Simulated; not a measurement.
# In4Co6S4, r2SCAN: a self-consistent calculation at fixed positions

Program: an electronic-structure code (development build), plane waves with its own PAW datasets. The cell is a slab in vacuum. It was generated, and needn't be a real material.

## Input

Lengths are in Å, energies in eV and positions fractional. Keys for the starting density, mixing and convergence are left out.

```yaml
crystal:
  lattice:
    - [9.054751, 0.0, 0.0]
    - [-1.532066, -5.037021, 0.0]
    - [0.0, 0.0, 20.80791894]
  atoms:
    - { symbol: In, position: [0.310124, 0.815158, 0.46879059] }
    - { symbol: In, position: [0.762168, 0.566284, 0.5706736] }
    - { symbol: Co, position: [0.808216, 0.309871, 0.46922962] }
    - { symbol: Co, position: [0.271174, 0.058476, 0.57673167] }
    - { symbol: Co, position: [0.311393, 0.317819, 0.46737184] }
    - { symbol: Co, position: [0.757079, 0.081446, 0.57420629] }
    - { symbol: Co, position: [0.078478, 0.471134, 0.40849832] }
    - { symbol: Co, position: [0.533238, 0.17997, 0.52758056] }
    - { symbol: S, position: [0.93622, 0.691236, 0.44769531] }
    - { symbol: S, position: [0.402247, 0.445052, 0.56398024] }
    - { symbol: S, position: [0.655354, 0.924375, 0.48545305] }
    - { symbol: S, position: [0.110069, 0.684943, 0.59150168] }
    - { symbol: In, position: [0.577714, 0.45061, 0.4092479] }
    - { symbol: In, position: [0.036401, 0.186216, 0.5168871] }
kpoints:
  mp_grid: { grid: [2, 4, 1], shift: [0.0, 0.5, 0.0] }
magnetization:
  spin_polarized: false
scf:
  occupations: { method: fermi_dirac }
  lower_state_search: "off"
hamiltonian:
  pseudopotentials: { kind: paw }
  xc: r2scan
efield:
  axis: 3
  dipole_correction: true
basis:
  ecutwfc: 500
```

## Result

- Free energy: -56853.5443 eV per cell, -4060.9675 eV per atom (its zero depends on the PAW datasets)
- Energy extrapolated to zero smearing: -56853.2709 eV per cell
- Valence electrons: 178
- k-points at the start of the run: 4
- Spin: not polarised

Electrons near each atom are the smooth valence density's integral over a sphere (radii in Å: In 1.40, Co 1.39, S 1.32). The spheres may overlap, only waves up to 11 Å⁻¹ are summed, and the values aren't ionic charges.

| Atom | Electrons |
|---|---|
| In 1 | 11.51 |
| In 2 | 11.50 |
| Co 3 | 17.30 |
| Co 4 | 17.07 |
| Co 5 | 16.79 |
| Co 6 | 16.76 |
| Co 7 | 16.49 |
| Co 8 | 17.10 |
| S 9 | 5.55 |
| S 10 | 5.60 |
| S 11 | 5.70 |
| S 12 | 5.30 |
| In 13 | 11.36 |
| In 14 | 11.49 |

Long-wave Fourier components of the smooth valence density, as its integral over the cell times exp(-iG·r), in electrons:

| h k l | d, Å | Re | Im |
|---|---|---|---|
| 0 0 1 | 20.808 | -163 | 3.02 |
| 0 0 2 | 10.404 | 124 | -5.54 |
| 1 0 0 | 8.663 | -4.01 | -0.47 |
| 1 0 1 | 7.997 | 0.42 | -3.42 |
| 1 0 -1 | 7.997 | 9.25 | 3.94 |
| 0 0 3 | 6.936 | -73.0 | 6.93 |
| 1 0 2 | 6.657 | 1.44 | 7.15 |
| 1 0 -2 | 6.657 | -15.3 | -6.72 |
| 1 0 3 | 5.414 | -2.02 | -9.69 |
| 1 0 -3 | 5.414 | 20.6 | 8.65 |
| 0 0 4 | 5.202 | 23.6 | -6.51 |
| 1 -1 0 | 5.038 | -17.9 | -13.5 |
| 0 1 0 | 5.037 | -7.86 | -47.2 |
| 1 -1 1 | 4.896 | 23.4 | 14.9 |

This state isn't known to be the ground state.
